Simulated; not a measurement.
# BaDy2CoO5, a composed functional: a self-consistent calculation at fixed positions

Program: an electronic-structure code (development build), plane waves with its own PAW datasets. The cell is disordered. It was generated, and needn't be a real material.

## Input

Lengths are in Å, energies in eV and positions fractional. Keys for the starting density, mixing and convergence are left out.

```yaml
crystal:
  lattice:
    - [5.093718, 0.02897, -0.223372]
    - [-0.434299, 4.592569, -0.448249]
    - [0.128361, -0.616884, 5.692544]
  atoms:
    - { symbol: Ba, position: [0.349068, 0.259097, 0.261491] }
    - { symbol: Dy, position: [0.917847, 0.201468, 0.822006] }
    - { symbol: Dy, position: [0.895378, 0.727866, 0.278373] }
    - { symbol: Co, position: [0.224583, 0.740054, 0.825133] }
    - { symbol: O, position: [0.483142, 0.453064, 0.690676] }
    - { symbol: O, position: [0.810204, 0.297247, 0.440721] }
    - { symbol: O, position: [0.579992, 0.513848, 0.967257] }
    - { symbol: O, position: [0.455655, 0.082627, 0.656184] }
    - { symbol: O, position: [0.626087, 0.789991, 0.619357] }
kpoints:
  mp_grid: { grid: [4, 4, 3], shift: [0.0, 0.0, 0.0] }
magnetization:
  spin_polarized: false
scf:
  occupations: { method: gaussian, width: 0.1465 }
  lower_state_search: standard
hamiltonian:
  pseudopotentials: { kind: paw }
  xc: { exchange: r2scan, correlation: pbe }
basis:
  ecutwfc: 500
```

## Result

- Free energy: -35152.7039 eV per cell, -3905.8560 eV per atom (its zero depends on the PAW datasets)
- Energy extrapolated to zero smearing: -35152.5791 eV per cell
- Valence electrons: 97
- k-points at the start of the run: 26
- Spin: not polarised

Electrons near each atom are the smooth valence density's integral over a sphere (radii in Å: Ba 1.40, Dy 1.40, Co 1.39, O 0.95). The spheres may overlap, only waves up to 11 Å⁻¹ are summed, and the values aren't ionic charges.

| Atom | Electrons |
|---|---|
| Ba 1 | 7.55 |
| Dy 2 | 17.90 |
| Dy 3 | 17.89 |
| Co 4 | 16.57 |
| O 5 | 5.60 |
| O 6 | 5.65 |
| O 7 | 5.65 |
| O 8 | 5.60 |
| O 9 | 5.59 |

Long-wave Fourier components of the smooth valence density, as the integral over the cell of the density times exp(-iG·r), in electrons:

| h k l | d, Å | Re | Im |
|---|---|---|---|
| 0 0 1 | 5.601 | 2.10 | 17.9 |
| 1 0 0 | 5.077 | 9.13 | 7.47 |
| 0 1 0 | 4.518 | -4.70 | 5.74 |
| 0 1 -1 | 3.939 | -10.8 | -3.63 |
| 1 0 -1 | 3.839 | -5.18 | -0.98 |
| 1 0 1 | 3.689 | 16.7 | -15.6 |
| 1 -1 0 | 3.537 | -2.45 | -4.29 |
| 1 1 0 | 3.233 | 13.1 | 0.72 |
| 0 1 1 | 3.206 | 3.98 | 6.22 |
| 1 -1 1 | 3.191 | -23.9 | -14.0 |
| 1 1 -1 | 3.038 | 0.96 | -31.5 |
| 1 -1 -1 | 2.824 | 18.7 | 20.2 |
| 0 0 2 | 2.801 | -25.6 | 17.8 |
| 0 1 -2 | 2.638 | -2.67 | -6.39 |

This state isn't known to be the ground state. Spin polarisation was switched off, and a magnetic state may lie much lower.
